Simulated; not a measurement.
# Cs2As6Be2, PBE: a self-consistent calculation at fixed positions

Program: an electronic-structure code (development build), plane waves with its own PAW datasets. The cell is a crystal's, with a point defect. It was generated, and needn't be a real material.

## Input

Lengths are in Å, energies in eV and positions fractional. Keys for the starting density, mixing and convergence are left out.

```yaml
crystal:
  lattice:
    - [3.356209, 5.932562, -0.149942]
    - [-3.290189, 5.894445, -0.056743]
    - [-0.079944, -0.102357, 5.968609]
  atoms:
    - { symbol: Cs, position: [0.331016, 0.336429, 0.740204] }
    - { symbol: Cs, position: [0.677148, 0.659913, 0.236115] }
    - { symbol: As, position: [0.970719, 0.006567, 0.986649] }
    - { symbol: Be, position: [0.005224, 0.998663, 0.490722] }
    - { symbol: As, position: [0.160254, 0.688236, 0.301857] }
    - { symbol: As, position: [0.305482, 0.828421, 0.790524] }
    - { symbol: As, position: [0.163436, 0.163805, 0.28781] }
    - { symbol: As, position: [0.845151, 0.328022, 0.760079] }
    - { symbol: As, position: [0.702861, 0.137942, 0.305907] }
    - { symbol: Be, position: [0.851672, 0.829704, 0.773049] }
kpoints:
  mp_grid: { grid: [3, 3, 3], shift: [0.5, 0.5, 0.5] }
magnetization:
  spin_polarized: false
scf:
  occupations: { method: gaussian, width: 0.2291 }
  lower_state_search: "off"
hamiltonian:
  pseudopotentials: { kind: paw }
  xc: pbe
basis:
  ecutwfc: 420
```

## Result

- Free energy: -40657.6745 eV per cell, -4065.7674 eV per atom (its zero depends on the PAW datasets)
- Energy extrapolated to zero smearing: -40657.5641 eV per cell
- Valence electrons: 112
- k-points at the start of the run: 14
- Spin: not polarised

Electrons near each atom are the smooth valence density's integral over a sphere (radii in Å: Cs 1.40, As 1.40, Be 1.31). The spheres may overlap, only waves up to 11 Å⁻¹ are summed, and the values aren't ionic charges.

| Atom | Electrons |
|---|---|
| Cs 1 | 6.75 |
| Cs 2 | 6.75 |
| As 3 | 14.53 |
| Be 4 | 2.48 |
| As 5 | 13.96 |
| As 6 | 14.00 |
| As 7 | 13.85 |
| As 8 | 14.00 |
| As 9 | 14.03 |
| Be 10 | 1.53 |

Long-wave Fourier components of the smooth valence density, as its integral over the cell times exp(-iG·r), in electrons:

| h k l | d, Å | Re | Im |
|---|---|---|---|
| 0 0 1 | 5.964 | 4.31 | -9.49 |
| 1 1 0 | 5.911 | 31.1 | -8.26 |
| 1 0 0 | 5.819 | 22.2 | -7.77 |
| 0 1 0 | 5.766 | 18.8 | -8.62 |
| 1 1 -1 | 4.272 | -8.37 | -12.6 |
| 1 0 -1 | 4.252 | 7.69 | 7.29 |
| 0 1 1 | 4.160 | 9.01 | -3.37 |
| 0 1 -1 | 4.131 | 9.32 | 11.8 |
| 1 1 1 | 4.128 | 27.8 | 0.92 |
| 1 0 1 | 4.083 | 7.52 | -2.29 |
| 2 1 0 | 3.405 | 8.09 | -0.25 |
| 1 2 0 | 3.373 | 7.30 | 7.06 |
| 1 -1 0 | 3.322 | -11.9 | 4.00 |
| 2 1 -1 | 3.014 | 4.09 | -8.95 |

This state isn't known to be the ground state.
